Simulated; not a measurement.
# I2F2Cl, PBE0 with spin-orbit coupling: a self-consistent calculation at fixed positions

Program: an electronic-structure code (development build), plane waves with its own PAW datasets. The cell is a known structure type with other elements put in, at an estimated volume. It was generated, and needn't be a real material.

## Input

Lengths are in Å, energies in eV and positions fractional. Keys for the starting density, mixing and convergence are left out.

```yaml
crystal:
  lattice:
    - [0.0, 4.229249, 0.0]
    - [4.229249, 0.0, 0.0]
    - [2.114625, 2.114625, -7.030721]
  atoms:
    - { symbol: I, position: [0.15, 0.15, 0.7] }
    - { symbol: I, position: [0.85, 0.85, 0.3] }
    - { symbol: F, position: [0.75, 0.25, 0.5] }
    - { symbol: F, position: [0.25, 0.75, 0.5] }
    - { symbol: Cl, position: [0.5, 0.5, 0.0] }
kpoints:
  mp_grid: { grid: [3, 3, 2], shift: [0, 0, 0] }
magnetization:
  noncollinear: true
  spin_orbit: true
scf:
  occupations: { method: fermi_dirac }
hamiltonian:
  pseudopotentials: { kind: paw_fr }
  xc: pbe0
basis:
  ecutwfc: 420
```

## Result

The hybrid ran on the mesh above. Its free energy and density were then corrected to a 5×5×3 mesh, by adding the change that a PBE run showed between the two meshes.

- Free energy: -17718.0720 eV per cell, -3543.6144 eV per atom (its zero depends on the PAW datasets)
- Valence electrons: 55
- k-points at the start of the run: 8
- Spin: spinor wavefunctions, with every site's spin moment under 0.01 μB

Electrons near each atom are the smooth valence density's integral over a sphere (radii in Å: I 1.40, F 0.96, Cl 1.28). The spheres may overlap, only waves up to 11 Å⁻¹ are summed, and the values aren't ionic charges.

| Atom | Electrons |
|---|---|
| I 1 | 14.66 |
| I 2 | 14.66 |
| F 3 | 6.63 |
| F 4 | 6.63 |
| Cl 5 | 6.03 |

Long-wave Fourier components of the smooth valence density, as its integral over the cell times exp(-iG·r), in electrons:

| h k l | d, Å | Re | Im |
|---|---|---|---|
| 0 0 1 | 7.031 | -16.5 | 0.00 |
| 0 1 0 | 4.050 | 9.53 | 0.00 |
| 0 1 1 | 4.050 | 9.53 | 0.00 |
| 1 0 0 | 4.050 | 9.53 | 0.00 |
| 1 0 1 | 4.050 | 9.53 | 0.00 |
| 0 0 2 | 3.515 | -2.21 | 0.00 |
| 0 1 2 | 3.140 | -23.4 | 0.00 |
| 0 1 -1 | 3.140 | -23.4 | 0.00 |
| 1 0 2 | 3.140 | -23.4 | 0.00 |
| 1 0 -1 | 3.140 | -23.4 | 0.00 |
| 1 -1 0 | 2.990 | 12.4 | 0.00 |
| 1 1 1 | 2.990 | 12.4 | 0.00 |
| 1 1 0 | 2.752 | 7.68 | 0.00 |
| 1 1 2 | 2.752 | 7.69 | 0.00 |

A later search on this cell and these settings reached a lower state, so the state above isn't the ground state.
